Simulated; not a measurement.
# Er3Pd3Al3, r2SCAN: a self-consistent calculation at fixed positions

Program: an electronic-structure code (development build), plane waves with its own PAW datasets. The cell is a known structure type with other elements put in, at an estimated volume. It was generated, and needn't be a real material.

## Input

Lengths are in Å, energies in eV and positions fractional. Keys for the starting density, mixing and convergence are left out.

```yaml
crystal:
  lattice:
    - [3.681653, 6.376808, 0.0]
    - [-3.681653, 6.376808, 0.0]
    - [0.0, 0.0, 3.938069]
  atoms:
    - { symbol: Er, position: [0.58362, 0.41638, 0.5] }
    - { symbol: Er, position: [0.41638, 0.0, 0.5] }
    - { symbol: Er, position: [0.0, 0.58362, 0.5] }
    - { symbol: Pd, position: [0.0, 0.0, 0.5] }
    - { symbol: Al, position: [0.2375, 0.7625, 0.0] }
    - { symbol: Al, position: [0.7625, 0.0, 0.0] }
    - { symbol: Al, position: [0.0, 0.2375, 0.0] }
    - { symbol: Pd, position: [0.3333, 0.3334, 0.0] }
    - { symbol: Pd, position: [0.6667, 0.6666, 0.0] }
kpoints:
  mp_grid: { grid: [3, 3, 5], shift: [0.0, 0.0, 0.5] }
magnetization:
  spin_polarized: false
scf:
  occupations: { method: fermi_dirac }
  lower_state_search: standard
hamiltonian:
  pseudopotentials: { kind: paw }
  xc: r2scan
basis:
  ecutwfc: 500
```

## Result

- Free energy: -58875.9959 eV per cell, -6541.7773 eV per atom (its zero depends on the PAW datasets)
- Energy extrapolated to zero smearing: -58875.4119 eV per cell
- Valence electrons: 129
- k-points at the start of the run: 23 (the crystal's symmetry wasn't imposed)
- Spin: not polarised

Electrons near each atom are the smooth valence density's integral over a sphere (radii in Å: Er 1.40, Pd 1.40, Al 1.40). The spheres may overlap, only waves up to 11 Å⁻¹ are summed, and the values aren't ionic charges.

| Atom | Electrons |
|---|---|
| Er 1 | 19.98 |
| Er 2 | 19.98 |
| Er 3 | 19.98 |
| Pd 4 | 17.51 |
| Al 5 | 2.03 |
| Al 6 | 2.03 |
| Al 7 | 2.02 |
| Pd 8 | 17.38 |
| Pd 9 | 17.38 |

Long-wave Fourier components of the smooth valence density, as its integral over the cell times exp(-iG·r), in electrons:

| h k l | d, Å | Re | Im |
|---|---|---|---|
| 0 1 0 | 6.377 | -11.9 | 0.00 |
| 1 0 0 | 6.377 | -11.9 | 0.00 |
| 1 1 0 | 6.377 | -11.9 | 0.00 |
| 0 0 1 | 3.938 | -33.0 | 0.00 |
| 1 -1 0 | 3.682 | 19.2 | -28.7 |
| 1 2 0 | 3.682 | 19.2 | -28.7 |
| 2 1 0 | 3.682 | 19.2 | 28.7 |
| 0 1 1 | 3.351 | -13.2 | 0.00 |
| 0 1 -1 | 3.351 | -13.2 | 0.00 |
| 1 0 1 | 3.351 | -13.2 | 0.00 |
| 1 0 -1 | 3.351 | -13.2 | 0.00 |
| 1 1 1 | 3.351 | -13.2 | 0.00 |
| 1 1 -1 | 3.351 | -13.2 | 0.00 |
| 0 2 0 | 3.188 | 29.5 | 0.00 |

This state isn't known to be the ground state.
